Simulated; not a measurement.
# Si4Tm4Cu4, a composed functional: a self-consistent calculation at fixed positions

Program: an electronic-structure code (development build), plane waves with its own PAW datasets. The cell is disordered. It was generated, and needn't be a real material.

## Input

Lengths are in Å, energies in eV and positions fractional. Keys for the starting density, mixing and convergence are left out.

```yaml
crystal:
  lattice:
    - [6.555933, 0.366002, 0.208584]
    - [-1.580029, 6.177908, 0.531362]
    - [-0.344685, -0.448839, 5.270135]
  atoms:
    - { symbol: Si, position: [0.322965, 0.162213, 0.904441] }
    - { symbol: Si, position: [0.21612, 0.969739, 0.241755] }
    - { symbol: Si, position: [0.094711, 0.656845, 0.058037] }
    - { symbol: Si, position: [0.08393, 0.361992, 0.839228] }
    - { symbol: Tm, position: [0.286881, 0.697149, 0.598625] }
    - { symbol: Tm, position: [0.547045, 0.832081, 0.091981] }
    - { symbol: Tm, position: [0.709875, 0.417547, 0.978079] }
    - { symbol: Tm, position: [0.95309, 0.985786, 0.61864] }
    - { symbol: Cu, position: [0.928967, 0.103694, 0.116533] }
    - { symbol: Cu, position: [0.340544, 0.413331, 0.224552] }
    - { symbol: Cu, position: [0.677313, 0.60743, 0.504723] }
    - { symbol: Cu, position: [0.61389, 0.171367, 0.431513] }
kpoints:
  mp_grid: { grid: [3, 3, 4], shift: [0.5, 0.5, 0.5] }
magnetization:
  spin_polarized: false
scf:
  occupations: { method: fermi_dirac, width: 0.0768 }
  lower_state_search: standard
hamiltonian:
  pseudopotentials: { kind: paw }
  xc: { exchange: r2scan, correlation: pbe }
basis:
  ecutwfc: 500
```

## Result

- Free energy: -80755.1275 eV per cell, -6729.5940 eV per atom (its zero depends on the PAW datasets)
- Energy extrapolated to zero smearing: -80754.7606 eV per cell
- Valence electrons: 184
- k-points at the start of the run: 18
- Spin: not polarised

Electrons near each atom are the smooth valence density's integral over a sphere (radii in Å: Si 1.40, Tm 1.40, Cu 1.40). The spheres may overlap, only waves up to 11 Å⁻¹ are summed, and the values aren't ionic charges.

| Atom | Electrons |
|---|---|
| Si 1 | 3.78 |
| Si 2 | 4.00 |
| Si 3 | 3.75 |
| Si 4 | 3.99 |
| Tm 5 | 21.12 |
| Tm 6 | 21.08 |
| Tm 7 | 21.06 |
| Tm 8 | 21.02 |
| Cu 9 | 18.87 |
| Cu 10 | 18.70 |
| Cu 11 | 18.46 |
| Cu 12 | 18.33 |

Long-wave Fourier components of the smooth valence density, as its integral over the cell times exp(-iG·r), in electrons:

| h k l | d, Å | Re | Im |
|---|---|---|---|
| 1 0 0 | 6.446 | -20.2 | 23.3 |
| 0 1 0 | 6.282 | 0.51 | 2.78 |
| 0 0 1 | 5.296 | -5.55 | -18.3 |
| 1 -1 0 | 4.997 | 14.3 | 21.0 |
| 1 0 -1 | 4.165 | -0.76 | -14.2 |
| 1 1 0 | 4.125 | 48.0 | -4.87 |
| 0 1 1 | 4.069 | -23.4 | -16.3 |
| 0 1 -1 | 4.030 | 14.7 | -18.5 |
| 1 0 1 | 4.023 | 3.07 | 30.0 |
| 1 -1 -1 | 3.700 | -17.9 | 16.4 |
| 1 -1 1 | 3.572 | 12.8 | 2.78 |
| 1 1 -1 | 3.280 | -23.2 | -38.5 |
| 1 1 1 | 3.229 | -4.18 | -10.9 |
| 2 0 0 | 3.223 | -6.58 | -3.87 |

This state isn't known to be the ground state.
